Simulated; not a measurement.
# OH2, a composed functional: a self-consistent calculation at fixed positions

Program: an electronic-structure code (development build), plane waves with its own PAW datasets. The system is an isolated atom, molecule or cluster in a periodic box.

## Input

Lengths are in Å, energies in eV and positions fractional. Keys for the starting density, mixing and convergence are left out.

```yaml
crystal:
  lattice:
    - [11.352864, 0.0, 0.0]
    - [0.0, 12.408229, 0.0]
    - [0.0, 0.0, 12.508909]
  atoms:
    - { symbol: O, position: [0.499723385, 0.457220107, 0.526759328] }
    - { symbol: H, position: [0.500276615, 0.46847091, 0.453540073] }
    - { symbol: H, position: [0.499952383, 0.542779893, 0.546459927] }
kpoints:
  mp_grid: { grid: [1, 1, 1], shift: [0.0, 0.0, 0.0] }
magnetization:
  spin_polarized: false
scf:
  occupations: { method: fermi_dirac }
  lower_state_search: "off"
hamiltonian:
  pseudopotentials: { kind: paw }
  xc: { exchange: rpw86, correlation: pbe }
basis:
  ecutwfc: 420
```

## Result

- Free energy: -604.9691 eV per cell, -201.6564 eV per atom (its zero depends on the PAW datasets)
- Energy extrapolated to zero smearing: -604.9691 eV per cell
- Valence electrons: 8
- k-points at the start of the run: 1
- Spin: not polarised

Electrons near each atom are the smooth valence density's integral over a sphere (radii in Å: O 0.95, H 0.66). The spheres may overlap, only waves up to 11 Å⁻¹ are summed, and the values aren't ionic charges.

| Atom | Electrons |
|---|---|
| O 1 | 5.87 |
| H 2 | 1.17 |
| H 3 | 0.80 |

Long-wave Fourier components of the smooth valence density, as its integral over the cell times exp(-iG·r), in electrons:

| h k l | d, Å | Re | Im |
|---|---|---|---|
| 0 0 1 | 12.509 | -7.68 | 1.09 |
| 0 1 0 | 12.408 | -7.55 | -1.66 |
| 1 0 0 | 11.353 | -7.76 | -0.01 |
| 0 1 1 | 8.809 | 7.46 | 0.58 |
| 0 1 -1 | 8.809 | 7.05 | 2.62 |
| 1 0 1 | 8.407 | 7.45 | -1.04 |
| 1 0 -1 | 8.407 | 7.44 | 1.06 |
| 1 1 0 | 8.376 | 7.32 | 1.62 |
| 1 -1 0 | 8.376 | 7.33 | -1.60 |
| 1 1 1 | 6.960 | -7.23 | -0.57 |
| 1 1 -1 | 6.960 | -6.83 | -2.55 |
| 1 -1 1 | 6.960 | -6.84 | 2.53 |
| 1 -1 -1 | 6.960 | -7.23 | 0.55 |
| 0 0 2 | 6.255 | 6.79 | -2.00 |

This state isn't known to be the ground state.
